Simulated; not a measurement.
# Ni4As4Se4, PBE: a self-consistent calculation at fixed positions

Program: an electronic-structure code (development build), plane waves with its own PAW datasets. The cell is strained, with displaced atoms. It was generated, and needn't be a real material.

## Input

Lengths are in Å, energies in eV and positions fractional. Keys for the starting density, mixing and convergence are left out.

```yaml
crystal:
  lattice:
    - [5.873453, 0.010626, -0.037665]
    - [0.010626, 5.909851, 0.005477]
    - [-0.037665, 0.005477, 5.964551]
  atoms:
    - { symbol: Ni, position: [0.004017, 0.960348, 0.969018] }
    - { symbol: Ni, position: [0.533069, 0.985473, 0.490067] }
    - { symbol: Ni, position: [0.507941, 0.508684, 0.026443] }
    - { symbol: Ni, position: [0.974691, 0.537666, 0.477372] }
    - { symbol: As, position: [0.657596, 0.673454, 0.606668] }
    - { symbol: As, position: [0.846475, 0.391629, 0.127431] }
    - { symbol: As, position: [0.127202, 0.874579, 0.403278] }
    - { symbol: As, position: [0.368324, 0.093595, 0.887941] }
    - { symbol: Se, position: [0.368698, 0.395874, 0.394493] }
    - { symbol: Se, position: [0.136924, 0.579778, 0.879638] }
    - { symbol: Se, position: [0.927442, 0.104213, 0.652629] }
    - { symbol: Se, position: [0.593235, 0.842867, 0.134] }
kpoints:
  mp_grid: { grid: [3, 3, 3], shift: [0.0, 0.0, 0.5] }
magnetization:
  spin_polarized: false
scf:
  occupations: { method: fermi_dirac }
  lower_state_search: "off"
hamiltonian:
  pseudopotentials: { kind: paw }
  xc: pbe
basis:
  ecutwfc: 420
```

## Result

- Free energy: -64660.1483 eV per cell, -5388.3457 eV per atom (its zero depends on the PAW datasets)
- Energy extrapolated to zero smearing: -64660.0368 eV per cell
- Valence electrons: 196
- k-points at the start of the run: 14
- Spin: not polarised

Electrons near each atom are the smooth valence density's integral over a sphere (radii in Å: Ni 1.38, As 1.40, Se 1.40). The spheres may overlap, only waves up to 11 Å⁻¹ are summed, and the values aren't ionic charges.

| Atom | Electrons |
|---|---|
| Ni 1 | 17.92 |
| Ni 2 | 17.99 |
| Ni 3 | 18.15 |
| Ni 4 | 18.06 |
| As 5 | 14.30 |
| As 6 | 14.10 |
| As 7 | 14.13 |
| As 8 | 13.97 |
| Se 9 | 15.00 |
| Se 10 | 15.09 |
| Se 11 | 15.32 |
| Se 12 | 15.30 |

Long-wave Fourier components of the smooth valence density, as its integral over the cell times exp(-iG·r), in electrons:

| h k l | d, Å | Re | Im |
|---|---|---|---|
| 0 0 1 | 5.964 | -1.84 | -1.17 |
| 0 1 0 | 5.910 | -0.81 | 17.2 |
| 1 0 0 | 5.873 | 1.26 | 2.06 |
| 1 0 -1 | 4.212 | -7.88 | -18.0 |
| 0 1 1 | 4.202 | -1.25 | 9.44 |
| 0 1 -1 | 4.194 | -6.27 | -16.7 |
| 1 1 0 | 4.173 | -5.59 | -2.63 |
| 1 0 1 | 4.158 | -0.04 | 9.86 |
| 1 -1 0 | 4.158 | 6.05 | -0.32 |
| 1 1 -1 | 3.432 | 31.0 | -7.25 |
| 1 -1 -1 | 3.428 | 21.2 | -7.30 |
| 1 1 1 | 3.407 | 24.8 | -4.10 |
| 1 -1 1 | 3.395 | 14.6 | 4.21 |
| 0 0 2 | 2.982 | 57.2 | 6.08 |

This state isn't known to be the ground state.
